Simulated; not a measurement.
# TiRb2Cl6, a composed functional: a self-consistent calculation at fixed positions

Program: an electronic-structure code (development build), plane waves with its own PAW datasets. The cell is strained, with displaced atoms. It was generated, and needn't be a real material.

## Input

Lengths are in Å, energies in eV and positions fractional. Keys for the starting density, mixing and convergence are left out.

```yaml
crystal:
  lattice:
    - [0.040712, 5.014794, 4.996763]
    - [5.199452, -0.092304, 5.129779]
    - [5.077418, 5.025776, 0.02973]
  atoms:
    - { symbol: Ti, position: [0.968247, 0.982837, 0.024306] }
    - { symbol: Rb, position: [0.267557, 0.291728, 0.196957] }
    - { symbol: Rb, position: [0.738689, 0.776918, 0.726963] }
    - { symbol: Cl, position: [0.766018, 0.246365, 0.207609] }
    - { symbol: Cl, position: [0.179837, 0.818065, 0.268621] }
    - { symbol: Cl, position: [0.224344, 0.767005, 0.814525] }
    - { symbol: Cl, position: [0.756793, 0.253682, 0.750763] }
    - { symbol: Cl, position: [0.248431, 0.184246, 0.78516] }
    - { symbol: Cl, position: [0.78673, 0.72485, 0.284051] }
kpoints:
  mp_grid: { grid: [2, 2, 2], shift: [0, 0, 0] }
magnetization:
  spin_polarized: false
scf:
  occupations: { method: fermi_dirac }
hamiltonian:
  pseudopotentials: { kind: paw }
  xc:
    exchange: pbe
    correlation: pbe
    exx: { coeff: 0.492, omega: 0.325 }
basis:
  ecutwfc: 420
```

## Result

The hybrid ran on the mesh above. Its free energy and density were then corrected to a 3×3×3 mesh, by adding the change that a PBE run showed between the two meshes.

- Free energy: -15544.2638 eV per cell, -1727.1404 eV per atom (its zero depends on the PAW datasets)
- Valence electrons: 72
- k-points at the start of the run: 8
- Spin: not polarised

Electrons near each atom are the smooth valence density's integral over a sphere (radii in Å: Ti 1.40, Rb 1.40, Cl 1.28). The spheres may overlap, only waves up to 11 Å⁻¹ are summed, and the values aren't ionic charges.

| Atom | Electrons |
|---|---|
| Ti 1 | 11.00 |
| Rb 2 | 7.45 |
| Rb 3 | 7.45 |
| Cl 4 | 6.29 |
| Cl 5 | 6.29 |
| Cl 6 | 6.33 |
| Cl 7 | 6.24 |
| Cl 8 | 6.27 |
| Cl 9 | 6.30 |

Long-wave Fourier components of the smooth valence density, as its integral over the cell times exp(-iG·r), in electrons:

| h k l | d, Å | Re | Im |
|---|---|---|---|
| 0 1 0 | 5.996 | 13.9 | 0.93 |
| 1 1 1 | 5.853 | 16.3 | 0.99 |
| 0 0 1 | 5.809 | 14.3 | -1.40 |
| 1 0 0 | 5.790 | 14.2 | 2.36 |
| 0 1 1 | 5.116 | 7.74 | -1.89 |
| 1 0 1 | 5.065 | 7.22 | -7.93 |
| 1 1 0 | 5.046 | 8.09 | 3.57 |
| 1 2 1 | 3.651 | 9.67 | -3.73 |
| 1 -1 0 | 3.627 | 10.2 | -4.63 |
| 0 1 -1 | 3.611 | 8.88 | -4.95 |
| 1 1 2 | 3.572 | 10.2 | 2.65 |
| 2 1 1 | 3.539 | 9.52 | 2.43 |
| 1 0 -1 | 3.537 | 8.68 | 0.62 |
| 0 2 1 | 3.125 | 8.44 | 0.05 |

This state isn't known to be the ground state.
